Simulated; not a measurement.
# Cr2O2Br2, r2SCAN: a self-consistent calculation at fixed positions

Program: an electronic-structure code (development build), plane waves with its own PAW datasets. The cell is strained, with displaced atoms. It was generated, and needn't be a real material.

## Input

Lengths are in Å, energies in eV and positions fractional. Keys for the starting density, mixing and convergence are left out.

```yaml
crystal:
  lattice:
    - [3.737282, 0.013479, 0.027999]
    - [0.011277, 3.120218, -0.017775]
    - [0.060593, -0.045977, 8.072519]
  atoms:
    - { symbol: Cr, position: [0.215152, 0.219855, 0.116585], spin: 3.0 }
    - { symbol: Cr, position: [0.639817, 0.733552, 0.879754], spin: -3.0 }
    - { symbol: O, position: [0.222087, 0.771576, 0.947152] }
    - { symbol: O, position: [0.722965, 0.191644, 0.045606] }
    - { symbol: Br, position: [0.230052, 0.713127, 0.315869] }
    - { symbol: Br, position: [0.730884, 0.279483, 0.691676] }
kpoints:
  mp_grid: { grid: [5, 6, 3], shift: [0.5, 0.5, 0.0] }
magnetization:
  spin_polarized: true
scf:
  occupations: { method: fermi_dirac }
hamiltonian:
  pseudopotentials: { kind: paw }
  xc: r2scan
basis:
  ecutwfc: 500
```

## Result

- Free energy: -13490.6308 eV per cell, -2248.4385 eV per atom (its zero depends on the PAW datasets)
- Energy extrapolated to zero smearing: -13490.6302 eV per cell
- Valence electrons: 54
- k-points at the start of the run: 45
- Spin: collinear
- Total spin moment of the cell: about 0.0 μB

Electrons near each atom are the smooth valence density's integral over a sphere (radii in Å: Cr 1.40, O 0.95, Br 1.40). The spheres may overlap, only waves up to 11 Å⁻¹ are summed, and the values aren't ionic charges. The spin moments are the program's own, from other spheres that don't overlap.

| Atom | Electrons | Spin moment, μB |
|---|---|---|
| Cr 1 | 14.19 | 2.28 |
| Cr 2 | 14.90 | -1.95 |
| O 3 | 5.92 | -0.04 |
| O 4 | 5.80 | 0.00 |
| Br 5 | 6.41 | 0.01 |
| Br 6 | 6.51 | 0.00 |

Long-wave Fourier components of the smooth valence density, as its integral over the cell times exp(-iG·r), in electrons:

| h k l | d, Å | Re | Im |
|---|---|---|---|
| 0 0 1 | 8.071 | 25.5 | 0.57 |
| 0 0 2 | 4.036 | 3.99 | 0.73 |
| 1 0 0 | 3.737 | -4.42 | -2.11 |
| 1 0 1 | 3.411 | -18.4 | -7.59 |
| 1 0 -1 | 3.372 | 12.2 | 4.71 |
| 0 1 0 | 3.120 | 1.79 | 0.38 |
| 0 1 -1 | 2.921 | 13.0 | 2.00 |
| 0 1 1 | 2.899 | -6.76 | -1.92 |
| 1 0 2 | 2.763 | -7.33 | -6.68 |
| 1 0 -2 | 2.722 | 7.09 | 5.78 |
| 0 0 3 | 2.691 | -1.57 | -0.31 |
| 0 1 -2 | 2.482 | 25.3 | 2.66 |
| 0 1 2 | 2.455 | -20.4 | -3.08 |
| 1 1 0 | 2.404 | -2.48 | -6.30 |

This state isn't known to be the ground state.
